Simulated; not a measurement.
# Ir2Mn6N2, PBE: a self-consistent calculation at fixed positions

Program: an electronic-structure code (development build), plane waves with its own PAW datasets. The cell is disordered. It was generated, and needn't be a real material.

## Input

Lengths are in Å, energies in eV and positions fractional. Keys for the starting density, mixing and convergence are left out.

```yaml
crystal:
  lattice:
    - [6.191628, -0.116236, 1.118259]
    - [0.301332, 3.786191, 0.405762]
    - [-0.530332, -1.017452, 5.502316]
  atoms:
    - { symbol: Ir, position: [0.750407, 0.17969, 0.742697] }
    - { symbol: Ir, position: [0.971912, 0.660275, 0.031929] }
    - { symbol: Mn, position: [0.941087, 0.204199, 0.327577] }
    - { symbol: Mn, position: [0.149987, 0.138648, 0.6772] }
    - { symbol: Mn, position: [0.44064, 0.432469, 0.465397] }
    - { symbol: Mn, position: [0.620653, 0.884026, 0.253252] }
    - { symbol: Mn, position: [0.50213, 0.725934, 0.855989] }
    - { symbol: Mn, position: [0.307875, 0.271659, 0.068509] }
    - { symbol: "N", position: [0.204991, 0.641273, 0.743263] }
    - { symbol: "N", position: [0.247567, 0.797281, 0.218241] }
kpoints:
  mp_grid: { grid: [3, 5, 3], shift: [0.0, 0.0, 0.0] }
magnetization:
  spin_polarized: false
scf:
  occupations: { method: fermi_dirac }
  lower_state_search: "off"
hamiltonian:
  pseudopotentials: { kind: paw }
  xc: pbe
basis:
  ecutwfc: 420
```

## Result

- Free energy: -48024.7150 eV per cell, -4802.4715 eV per atom (its zero depends on the PAW datasets)
- Energy extrapolated to zero smearing: -48024.4277 eV per cell
- Valence electrons: 134
- k-points at the start of the run: 23
- Spin: not polarised

Electrons near each atom are the smooth valence density's integral over a sphere (radii in Å: Ir 1.40, Mn 1.40, N 1.02). The spheres may overlap, only waves up to 11 Å⁻¹ are summed, and the values aren't ionic charges.

| Atom | Electrons |
|---|---|
| Ir 1 | 15.85 |
| Ir 2 | 16.09 |
| Mn 3 | 14.59 |
| Mn 4 | 14.97 |
| Mn 5 | 14.64 |
| Mn 6 | 14.57 |
| Mn 7 | 14.87 |
| Mn 8 | 14.88 |
| N 9 | 4.91 |
| N 10 | 4.66 |

Long-wave Fourier components of the smooth valence density, as its integral over the cell times exp(-iG·r), in electrons:

| h k l | d, Å | Re | Im |
|---|---|---|---|
| 1 0 0 | 6.247 | -4.35 | -5.54 |
| 0 0 1 | 5.578 | 9.02 | 0.51 |
| 1 0 1 | 4.364 | 6.54 | -4.39 |
| 1 0 -1 | 3.983 | 0.26 | -1.34 |
| 0 1 0 | 3.793 | 3.02 | -11.4 |
| 1 1 0 | 3.373 | 0.57 | -2.21 |
| 0 1 -1 | 3.276 | -6.46 | 20.1 |
| 1 -1 0 | 3.125 | 12.0 | 23.1 |
| 2 0 0 | 3.124 | 8.74 | 2.10 |
| 0 1 1 | 3.013 | 0.47 | 17.6 |
| 1 1 -1 | 2.926 | -29.7 | -9.02 |
| 1 -1 1 | 2.878 | -4.85 | -11.2 |
| 1 1 1 | 2.848 | -14.3 | 19.7 |
| 2 0 1 | 2.838 | 9.82 | -7.29 |

This state isn't known to be the ground state.
